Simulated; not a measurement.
# HfAlF5, a composed functional: a self-consistent calculation at fixed positions

Program: an electronic-structure code (development build), plane waves with its own PAW datasets. The cell is a known structure type with other elements put in, at an estimated volume. It was generated, and needn't be a real material.

## Input

Lengths are in Å, energies in eV and positions fractional. Keys for the starting density, mixing and convergence are left out.

```yaml
crystal:
  lattice:
    - [0.0, 0.0, 3.736669]
    - [3.901634, -3.257795, 1.868335]
    - [3.901634, 3.257795, -1.868335]
  atoms:
    - { symbol: Hf, position: [0.0, 0.0, 0.0] }
    - { symbol: Al, position: [0.0, 0.5, 0.5] }
    - { symbol: F, position: [0.0, 0.742, 0.742] }
    - { symbol: F, position: [0.0, 0.258, 0.258] }
    - { symbol: F, position: [0.5, 0.5, 0.5] }
    - { symbol: F, position: [0.709, 0.791, 0.209] }
    - { symbol: F, position: [0.291, 0.209, 0.791] }
kpoints:
  mp_grid: { grid: [6, 4, 4], shift: [0.0, 0.0, 0.0] }
magnetization:
  spin_polarized: false
scf:
  occupations: { method: fermi_dirac }
  lower_state_search: "off"
hamiltonian:
  pseudopotentials: { kind: paw }
  xc: { exchange: { rpbe: 0.44, slater: 0.56 }, correlation: pbesol }
basis:
  ecutwfc: 420
```

## Result

- Free energy: -20069.2891 eV per cell, -2867.0413 eV per atom (its zero depends on the PAW datasets)
- Energy extrapolated to zero smearing: -20069.2072 eV per cell
- Valence electrons: 64
- k-points at the start of the run: 34
- Spin: not polarised

Electrons near each atom are the smooth valence density's integral over a sphere (radii in Å: Hf 1.40, Al 1.40, F 0.96). The spheres may overlap, only waves up to 11 Å⁻¹ are summed, and the values aren't ionic charges.

| Atom | Electrons |
|---|---|
| Hf 1 | 24.12 |
| Al 2 | 3.55 |
| F 3 | 6.76 |
| F 4 | 6.76 |
| F 5 | 6.76 |
| F 6 | 6.73 |
| F 7 | 6.73 |

Long-wave Fourier components of the smooth valence density, as its integral over the cell times exp(-iG·r), in electrons:

| h k l | d, Å | Re | Im |
|---|---|---|---|
| 0 0 1 | 5.001 | 16.6 | 0.00 |
| 0 1 0 | 5.001 | 16.6 | 0.00 |
| 0 1 1 | 3.902 | 27.0 | 0.00 |
| 1 0 -1 | 3.370 | 11.9 | 0.00 |
| 1 1 0 | 3.370 | 11.9 | 0.00 |
| 0 1 -1 | 3.258 | 25.6 | 0.00 |
| 1 0 0 | 3.241 | 21.4 | 0.00 |
| 1 1 -1 | 3.241 | 21.4 | 0.00 |
| 0 0 2 | 2.501 | 1.98 | 0.00 |
| 0 2 0 | 2.501 | 1.98 | 0.00 |
| 1 0 -2 | 2.493 | -1.61 | 0.00 |
| 1 1 1 | 2.493 | -1.61 | 0.00 |
| 1 2 0 | 2.493 | -1.61 | 0.00 |
| 1 -1 -1 | 2.493 | -1.61 | 0.00 |

This state isn't known to be the ground state.
